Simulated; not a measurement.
# AgO2Cu, revPBE: a self-consistent calculation at fixed positions

Program: an electronic-structure code (development build), plane waves with its own PAW datasets. The cell matches entry 3000420 of the Crystallography Open Database, at 1.049 times its volume per atom.

## Input

Lengths are in Å, energies in eV and positions fractional. Keys for the starting density, mixing and convergence are left out.

```yaml
crystal:
  lattice:
    - [1.54400765, 0.89143059, 6.29640743]
    - [-1.54400765, 0.89143059, 6.29640743]
    - [0.0, -1.78287134, 6.29640743]
  atoms:
    - { symbol: Ag, position: [0.0, 0.0, 0.0] }
    - { symbol: O, position: [0.1112, 0.1112, 0.1112] }
    - { symbol: O, position: [0.8888, 0.8888, 0.8888] }
    - { symbol: Cu, position: [0.5, 0.5, 0.5] }
kpoints:
  mp_grid: { grid: [7, 7, 7], shift: [0.0, 0.0, 0.0] }
magnetization:
  spin_polarized: false
scf:
  occupations: { method: fermi_dirac }
  lower_state_search: "off"
hamiltonian:
  pseudopotentials: { kind: paw }
  xc: revpbe
basis:
  ecutwfc: 420
```

## Result

- Free energy: -15358.7887 eV per cell, -3839.6972 eV per atom (its zero depends on the PAW datasets)
- Energy extrapolated to zero smearing: -15358.7237 eV per cell
- Valence electrons: 50
- k-points at the start of the run: 44
- Spin: not polarised

Electrons near each atom are the smooth valence density's integral over a sphere (radii in Å: Ag 1.40, O 0.95, Cu 1.40). The spheres may overlap, only waves up to 11 Å⁻¹ are summed, and the values aren't ionic charges.

| Atom | Electrons |
|---|---|
| Ag 1 | 18.07 |
| O 2 | 5.57 |
| O 3 | 5.57 |
| Cu 4 | 18.81 |

Long-wave Fourier components of the smooth valence density, as the integral over the cell of the density times exp(-iG·r), in electrons:

| h k l | d, Å | Re | Im |
|---|---|---|---|
| 1 1 1 | 6.296 | -6.19 | 0.00 |
| 2 2 2 | 3.148 | 23.2 | 0.00 |
| 0 0 1 | 2.648 | 3.98 | 0.00 |
| 0 1 0 | 2.648 | 3.98 | 0.00 |
| 1 0 0 | 2.648 | 3.98 | 0.00 |
| 1 1 0 | 2.573 | 25.8 | 0.00 |
| 0 1 1 | 2.573 | 25.8 | 0.00 |
| 1 0 1 | 2.573 | 25.8 | 0.00 |
| 1 1 2 | 2.327 | 16.0 | 0.00 |
| 1 2 1 | 2.327 | 16.0 | 0.00 |
| 2 1 1 | 2.327 | 16.0 | 0.00 |
| 2 2 1 | 2.183 | -8.93 | 0.00 |
| 1 2 2 | 2.183 | -8.93 | 0.00 |
| 2 1 2 | 2.183 | -8.93 | 0.00 |

This state isn't known to be the ground state.
